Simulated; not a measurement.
# NiO, r2SCAN: a self-consistent calculation at fixed positions

Program: an electronic-structure code (development build), plane waves with its own PAW datasets. The cell is a known structure type with other elements put in, at an estimated volume. It was generated, and needn't be a real material.

## Input

Lengths are in Å, energies in eV and positions fractional. Keys for the starting density, mixing and convergence are left out.

```yaml
crystal:
  lattice:
    - [0.0, 2.12354823, 2.12354823]
    - [2.12354823, 0.0, 2.12354823]
    - [2.12354823, 2.12354823, 0.0]
  atoms:
    - { symbol: Ni, position: [0.0, 0.0, 0.0], spin: 2.0 }
    - { symbol: O, position: [0.5, 0.5, 0.5] }
kpoints:
  mp_grid: { grid: [7, 7, 7], shift: [0.0, 0.0, 0.0] }
magnetization:
  spin_polarized: true
scf:
  occupations: { method: fermi_dirac }
hamiltonian:
  pseudopotentials: { kind: paw }
  xc: r2scan
basis:
  ecutwfc: 500
```

## Result

- Free energy: -6413.4191 eV per cell, -3206.7095 eV per atom (its zero depends on the PAW datasets)
- Energy extrapolated to zero smearing: -6413.4189 eV per cell
- Valence electrons: 24
- k-points at the start of the run: 20
- Spin: collinear
- Total spin moment of the cell: about 2.0 μB

Electrons near each atom are the smooth valence density's integral over a sphere (radii in Å: Ni 1.38, O 0.95). The spheres may overlap, only waves up to 11 Å⁻¹ are summed, and the values aren't ionic charges. The spin moments are the program's own, from other spheres that don't overlap.

| Atom | Electrons | Spin moment, μB |
|---|---|---|
| Ni 1 | 17.38 | 1.68 |
| O 2 | 5.71 | 0.28 |

Long-wave Fourier components of the smooth valence density, as its integral over the cell times exp(-iG·r), in electrons:

| h k l | d, Å | Re | Im |
|---|---|---|---|
| 0 0 1 | 2.452 | 8.27 | 0.00 |
| 0 1 0 | 2.452 | 8.27 | 0.00 |
| 1 0 0 | 2.452 | 8.27 | 0.00 |
| 1 1 1 | 2.452 | 8.27 | 0.00 |
| 0 1 1 | 2.123 | 14.3 | 0.00 |
| 1 0 1 | 2.123 | 14.3 | 0.00 |
| 1 1 0 | 2.123 | 14.3 | 0.00 |
| 0 1 -1 | 1.502 | 9.70 | 0.00 |
| 1 0 -1 | 1.502 | 9.70 | 0.00 |
| 1 1 2 | 1.502 | 9.70 | 0.00 |
| 1 2 1 | 1.502 | 9.70 | 0.00 |
| 1 -1 0 | 1.502 | 9.70 | 0.00 |
| 2 1 1 | 1.502 | 9.70 | 0.00 |
| 0 1 2 | 1.280 | 5.15 | 0.00 |

This state isn't known to be the ground state.
